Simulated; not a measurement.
# Ni4Mn4, PBE: a self-consistent calculation at fixed positions

Program: an electronic-structure code (development build), plane waves with its own PAW datasets. The cell is a known structure type with other elements put in, then strained and with its atoms displaced. It was generated, and needn't be a real material.

## Input

Lengths are in Å, energies in eV and positions fractional. Keys for the starting density, mixing and convergence are left out.

```yaml
crystal:
  lattice:
    - [5.865349, 0.085816, -0.016112]
    - [0.045949, 3.188576, 0.01403]
    - [-0.012012, 0.019534, 4.524367]
  atoms:
    - { symbol: Ni, position: [0.02773, 0.238859, 0.654098] }
    - { symbol: Ni, position: [0.494045, 0.766066, 0.13046] }
    - { symbol: Ni, position: [0.55002, 0.244426, 0.895119] }
    - { symbol: Ni, position: [0.979795, 0.777933, 0.40778] }
    - { symbol: Mn, position: [0.166274, 0.289564, 0.127502] }
    - { symbol: Mn, position: [0.369857, 0.788546, 0.58476] }
    - { symbol: Mn, position: [0.674835, 0.261171, 0.352392] }
    - { symbol: Mn, position: [0.836257, 0.747283, 0.918868] }
kpoints:
  mp_grid: { grid: [3, 6, 4], shift: [0.0, 0.0, 0.0] }
magnetization:
  spin_polarized: false
scf:
  occupations: { method: fermi_dirac }
  lower_state_search: "off"
hamiltonian:
  pseudopotentials: { kind: paw }
  xc: pbe
basis:
  ecutwfc: 420
```

## Result

- Free energy: -38945.7667 eV per cell, -4868.2208 eV per atom (its zero depends on the PAW datasets)
- Energy extrapolated to zero smearing: -38945.5203 eV per cell
- Valence electrons: 132
- k-points at the start of the run: 38
- Spin: not polarised

Electrons near each atom are the smooth valence density's integral over a sphere (radii in Å: Ni 1.38, Mn 1.40). The spheres may overlap, only waves up to 11 Å⁻¹ are summed, and the values aren't ionic charges.

| Atom | Electrons |
|---|---|
| Ni 1 | 19.13 |
| Ni 2 | 19.63 |
| Ni 3 | 19.35 |
| Ni 4 | 19.23 |
| Mn 5 | 14.87 |
| Mn 6 | 14.91 |
| Mn 7 | 15.33 |
| Mn 8 | 15.15 |

Long-wave Fourier components of the smooth valence density, as the integral over the cell of the density times exp(-iG·r), in electrons:

| h k l | d, Å | Re | Im |
|---|---|---|---|
| 1 0 0 | 5.863 | -1.18 | 5.80 |
| 0 0 1 | 4.524 | 2.45 | -4.11 |
| 1 0 -1 | 3.592 | -22.7 | 0.82 |
| 1 0 1 | 3.572 | -21.8 | 10.9 |
| 0 1 0 | 3.188 | 4.32 | -0.21 |
| 2 0 0 | 2.932 | 33.4 | -6.07 |
| 1 1 0 | 2.835 | -1.58 | -2.63 |
| 1 -1 0 | 2.767 | -0.88 | 2.25 |
| 0 1 1 | 2.617 | 6.21 | -2.91 |
| 0 1 -1 | 2.595 | -15.1 | -7.16 |
| 2 0 -1 | 2.467 | 6.43 | -12.4 |
| 2 0 1 | 2.454 | -13.2 | -1.91 |
| 1 1 1 | 2.408 | -16.1 | 3.73 |
| 1 1 -1 | 2.397 | -22.5 | 4.68 |

This state isn't known to be the ground state. Spin polarisation was switched off, and a magnetic state may lie much lower.
